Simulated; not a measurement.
# Gd2FeMnSi2, r2SCAN +U: a self-consistent calculation at fixed positions

Program: an electronic-structure code (development build), plane waves with its own PAW datasets. The cell is a crystal's, with a point defect. It was generated, and needn't be a real material.

## Input

Lengths are in Å, energies in eV and positions fractional. Keys for the starting density, mixing and convergence are left out.

```yaml
crystal:
  lattice:
    - [4.058419, -0.026216, 0.006932]
    - [-0.026216, 4.080496, 0.01644]
    - [0.012358, 0.02931, 6.795357]
  atoms:
    - { symbol: Gd, position: [0.256179, 0.25535, 0.653519] }
    - { symbol: Gd, position: [0.744259, 0.756367, 0.3474] }
    - { symbol: Fe, position: [0.747471, 0.241083, 0.995536] }
    - { symbol: Mn, position: [0.253706, 0.756373, 0.008491] }
    - { symbol: Si, position: [0.246977, 0.247094, 0.217867] }
    - { symbol: Si, position: [0.750686, 0.753221, 0.773556] }
kpoints:
  mp_grid: { grid: [5, 5, 3], shift: [0.0, 0.5, 0.0] }
magnetization:
  spin_polarized: false
scf:
  occupations: { method: gaussian, width: 0.0938 }
hamiltonian:
  pseudopotentials: { kind: paw }
  xc: r2scan
  hubbard:
    projectors: all-electron-ortho-atomic
    sites:
      - { species: Fe, l: d, u_eff: 6.94 }
      - { species: Gd, l: f, u_eff: 5.8 }
      - { species: Mn, l: d, u_eff: 2.95 }
basis:
  ecutwfc: 500
```

## Result

- Free energy: -28335.1844 eV per cell, -4722.5307 eV per atom (its zero depends on the PAW datasets)
- Energy extrapolated to zero smearing: -28335.1787 eV per cell
- Valence electrons: 75
- k-points at the start of the run: 38
- Spin: not polarised

Electrons near each atom are the smooth valence density's integral over a sphere (radii in Å: Gd 1.40, Fe 1.40, Mn 1.40, Si 1.40). The spheres may overlap, only waves up to 11 Å⁻¹ are summed, and the values aren't ionic charges.

| Atom | Electrons |
|---|---|
| Gd 1 | 16.05 |
| Gd 2 | 16.06 |
| Fe 3 | 15.48 |
| Mn 4 | 14.51 |
| Si 5 | 3.59 |
| Si 6 | 3.55 |

Eigenvalues of the Hubbard occupation matrices (for one spin):

- Gd 1 4f: 0.00 0.00 0.00 0.97 0.98 0.98 0.98
- Gd 2 4f: 0.00 0.00 0.00 0.97 0.98 0.98 0.98
- Fe 3 3d: 0.15 0.19 0.96 0.96 0.98
- Mn 4 3d: 0.12 0.18 0.85 0.86 0.88

Long-wave Fourier components of the smooth valence density, as its integral over the cell times exp(-iG·r), in electrons:

| h k l | d, Å | Re | Im |
|---|---|---|---|
| 0 0 1 | 6.795 | 11.6 | -0.23 |
| 0 1 0 | 4.080 | 1.40 | -0.98 |
| 1 0 0 | 4.058 | -1.43 | 1.00 |
| 0 1 1 | 3.511 | 18.5 | -1.84 |
| 1 0 1 | 3.490 | 15.5 | 0.78 |
| 0 1 -1 | 3.485 | -16.2 | -0.37 |
| 1 0 -1 | 3.479 | -15.3 | 0.86 |
| 0 0 2 | 3.398 | 12.0 | -0.65 |
| 1 -1 0 | 2.896 | 1.31 | 1.04 |
| 1 1 0 | 2.859 | -1.22 | 0.91 |
| 1 -1 -1 | 2.667 | -31.5 | -0.39 |
| 1 -1 1 | 2.661 | -30.3 | 0.17 |
| 1 1 1 | 2.643 | 30.0 | -0.50 |
| 1 1 -1 | 2.627 | 31.1 | -0.03 |

This state isn't known to be the ground state.
